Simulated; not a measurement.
# F2Mo, r2SCAN: a self-consistent calculation at fixed positions

Program: an electronic-structure code (development build), plane waves with its own PAW datasets. The cell is a crystal's, with a point defect. It was generated, and needn't be a real material.

## Input

Lengths are in Å, energies in eV and positions fractional. Keys for the starting density, mixing and convergence are left out.

```yaml
crystal:
  lattice:
    - [3.886083, -0.059469, 0.006402]
    - [-0.059469, 3.924818, 0.027885]
    - [0.006402, 0.027885, 3.922237]
  atoms:
    - { symbol: F, position: [0.502013, 0.991521, 0.008292] }
    - { symbol: F, position: [0.001125, 0.499641, 0.995873] }
    - { symbol: Mo, position: [0.98713, 0.984804, 0.007911], spin: 2.0 }
kpoints:
  mp_grid: { grid: [5, 5, 5], shift: [0.0, 0.5, 0.5] }
magnetization:
  spin_polarized: true
scf:
  occupations: { method: gaussian, width: 0.0291 }
hamiltonian:
  pseudopotentials: { kind: paw }
  xc: r2scan
basis:
  ecutwfc: 500
```

## Result

- Free energy: -6585.8565 eV per cell, -2195.2855 eV per atom (its zero depends on the PAW datasets)
- Energy extrapolated to zero smearing: -6585.8561 eV per cell
- Valence electrons: 28
- k-points at the start of the run: 63
- Spin: collinear
- Total spin moment of the cell: about 3.8 μB

Electrons near each atom are the smooth valence density's integral over a sphere (radii in Å: F 0.96, Mo 1.40). The spheres may overlap, only waves up to 11 Å⁻¹ are summed, and the values aren't ionic charges. The spin moments are the program's own, from other spheres that don't overlap.

| Atom | Electrons | Spin moment, μB |
|---|---|---|
| F 1 | 6.86 | 0.10 |
| F 2 | 6.85 | 0.09 |
| Mo 3 | 13.01 | 1.66 |

Long-wave Fourier components of the smooth valence density, as its integral over the cell times exp(-iG·r), in electrons:

| h k l | d, Å | Re | Im |
|---|---|---|---|
| 0 1 0 | 3.923 | 9.52 | 1.22 |
| 0 0 1 | 3.922 | 21.6 | -0.63 |
| 1 0 0 | 3.885 | 9.48 | 0.80 |
| 1 -1 0 | 2.804 | -3.27 | 0.29 |
| 0 1 1 | 2.794 | 7.12 | 0.18 |
| 1 0 1 | 2.765 | 7.05 | 0.66 |
| 1 0 -1 | 2.755 | 6.95 | 0.54 |
| 0 1 -1 | 2.754 | 6.91 | 1.70 |
| 1 1 0 | 2.719 | -3.43 | 1.06 |
| 1 -1 -1 | 2.289 | -3.52 | 0.42 |
| 1 -1 1 | 2.272 | -3.51 | 0.10 |
| 1 1 1 | 2.248 | -3.57 | 0.66 |
| 1 1 -1 | 2.222 | -3.65 | 0.94 |
| 0 2 0 | 1.962 | 12.2 | 1.26 |

A later search on this cell and these settings reached a state 4.1 meV per atom lower, so the state above isn't the ground state.
